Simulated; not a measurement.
# ZnLiSnAu, PBE: a self-consistent calculation at fixed positions

Program: an electronic-structure code (development build), plane waves with its own PAW datasets. The cell is a known structure type with other elements put in, then strained and with its atoms displaced. It was generated, and needn't be a real material.

## Input

Lengths are in Å, energies in eV and positions fractional. Keys for the starting density, mixing and convergence are left out.

```yaml
crystal:
  lattice:
    - [0.008885, 3.190829, 3.194893]
    - [3.238665, -0.026458, 3.230235]
    - [3.200516, 3.188023, 0.011691]
  atoms:
    - { symbol: Zn, position: [0.554464, 0.55272, 0.504683] }
    - { symbol: Li, position: [0.729163, 0.714895, 0.697499] }
    - { symbol: Sn, position: [0.985368, 0.972479, 0.010813] }
    - { symbol: Au, position: [0.329118, 0.187997, 0.191748] }
kpoints:
  mp_grid: { grid: [5, 5, 5], shift: [0.5, 0.5, 0.0] }
magnetization:
  spin_polarized: false
scf:
  occupations: { method: fermi_dirac }
  lower_state_search: "off"
hamiltonian:
  pseudopotentials: { kind: paw }
  xc: pbe
basis:
  ecutwfc: 420
```

## Result

- Free energy: -22696.4684 eV per cell, -5674.1171 eV per atom (its zero depends on the PAW datasets)
- Energy extrapolated to zero smearing: -22696.4519 eV per cell
- Valence electrons: 48
- k-points at the start of the run: 63
- Spin: not polarised

Electrons near each atom are the smooth valence density's integral over a sphere (radii in Å: Zn 1.40, Li 1.40, Sn 1.40, Au 1.40). The spheres may overlap, only waves up to 11 Å⁻¹ are summed, and the values aren't ionic charges.

| Atom | Electrons |
|---|---|
| Zn 1 | 11.46 |
| Li 2 | 3.32 |
| Sn 3 | 12.51 |
| Au 4 | 18.12 |

Long-wave Fourier components of the smooth valence density, as its integral over the cell times exp(-iG·r), in electrons:

| h k l | d, Å | Re | Im |
|---|---|---|---|
| 0 1 0 | 3.743 | 5.42 | -6.00 |
| 1 1 1 | 3.702 | 0.13 | 19.6 |
| 1 0 0 | 3.688 | -6.10 | -5.96 |
| 0 0 1 | 3.684 | 4.41 | -11.2 |
| 0 1 1 | 3.215 | 6.13 | -11.7 |
| 1 1 0 | 3.206 | 1.02 | -2.56 |
| 1 0 1 | 3.203 | 2.77 | -2.25 |
| 1 2 1 | 2.287 | 17.1 | 2.57 |
| 1 -1 0 | 2.279 | 20.1 | -7.36 |
| 0 1 -1 | 2.274 | 22.7 | -0.60 |
| 1 1 2 | 2.259 | 18.8 | 2.32 |
| 2 1 1 | 2.258 | 18.5 | -5.23 |
| 1 0 -1 | 2.254 | 19.5 | -7.91 |
| 0 2 1 | 1.951 | -5.01 | 7.05 |

This state isn't known to be the ground state.
